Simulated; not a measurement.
# Mn2Ti4O8, LDA: a self-consistent calculation at fixed positions

Program: an electronic-structure code (development build), plane waves with its own PAW datasets. The cell is a known structure type with other elements put in, at an estimated volume. It was generated, and needn't be a real material.

## Input

Lengths are in Å, energies in eV and positions fractional. Keys for the starting density, mixing and convergence are left out.

```yaml
crystal:
  lattice:
    - [0.0, 4.3359394, 4.3359394]
    - [4.3359394, 0.0, 4.3359394]
    - [4.3359394, 4.3359394, 0.0]
  atoms:
    - { symbol: Mn, position: [0.0, 0.0, 0.0] }
    - { symbol: Mn, position: [0.25, 0.25, 0.25] }
    - { symbol: Ti, position: [0.625, 0.625, 0.625] }
    - { symbol: Ti, position: [0.125, 0.625, 0.625] }
    - { symbol: Ti, position: [0.625, 0.625, 0.125] }
    - { symbol: Ti, position: [0.625, 0.125, 0.625] }
    - { symbol: O, position: [0.3883, 0.3883, 0.3883] }
    - { symbol: O, position: [0.4149, 0.8617, 0.8617] }
    - { symbol: O, position: [0.3883, 0.3883, 0.8351] }
    - { symbol: O, position: [0.8617, 0.4149, 0.8617] }
    - { symbol: O, position: [0.8351, 0.3883, 0.3883] }
    - { symbol: O, position: [0.8617, 0.8617, 0.8617] }
    - { symbol: O, position: [0.3883, 0.8351, 0.3883] }
    - { symbol: O, position: [0.8617, 0.8617, 0.4149] }
kpoints:
  mp_grid: { grid: [4, 4, 4], shift: [0.0, 0.0, 0.0] }
magnetization:
  spin_polarized: false
scf:
  occupations: { method: cold, width: 0.0174 }
  lower_state_search: "off"
hamiltonian:
  pseudopotentials: { kind: paw }
  xc: lda
basis:
  ecutwfc: 420
```

## Result

- Free energy: -21935.1672 eV per cell, -1566.7977 eV per atom (its zero depends on the PAW datasets)
- Energy extrapolated to zero smearing: -21935.1663 eV per cell
- Valence electrons: 126
- k-points at the start of the run: 8
- Spin: not polarised

Electrons near each atom are the smooth valence density's integral over a sphere (radii in Å: Mn 1.40, Ti 1.40, O 0.95). The spheres may overlap, only waves up to 11 Å⁻¹ are summed, and the values aren't ionic charges.

| Atom | Electrons |
|---|---|
| Mn 1 | 14.38 |
| Mn 2 | 14.38 |
| Ti 3 | 11.48 |
| Ti 4 | 11.48 |
| Ti 5 | 11.48 |
| Ti 6 | 11.48 |
| O 7 | 5.68 |
| O 8 | 5.68 |
| O 9 | 5.68 |
| O 10 | 5.68 |
| O 11 | 5.68 |
| O 12 | 5.68 |
| O 13 | 5.68 |
| O 14 | 5.68 |

Long-wave Fourier components of the smooth valence density, as its integral over the cell times exp(-iG·r), in electrons:

| h k l | d, Å | Re | Im |
|---|---|---|---|
| 0 0 1 | 5.007 | -4.61 | 4.61 |
| 0 1 0 | 5.007 | -4.61 | 4.61 |
| 1 0 0 | 5.007 | -4.61 | 4.61 |
| 1 1 1 | 5.007 | -4.61 | -4.61 |
| 0 1 -1 | 3.066 | 22.0 | 0.00 |
| 1 0 -1 | 3.066 | 22.0 | 0.00 |
| 1 1 2 | 3.066 | 22.0 | 0.00 |
| 1 2 1 | 3.066 | 22.0 | 0.00 |
| 1 -1 0 | 3.066 | 22.0 | 0.00 |
| 2 1 1 | 3.066 | 22.0 | 0.00 |
| 0 1 2 | 2.615 | 17.6 | 17.6 |
| 0 2 1 | 2.615 | 17.6 | 17.6 |
| 1 0 2 | 2.615 | 17.6 | 17.6 |
| 1 2 2 | 2.615 | 17.6 | -17.6 |

This state isn't known to be the ground state.
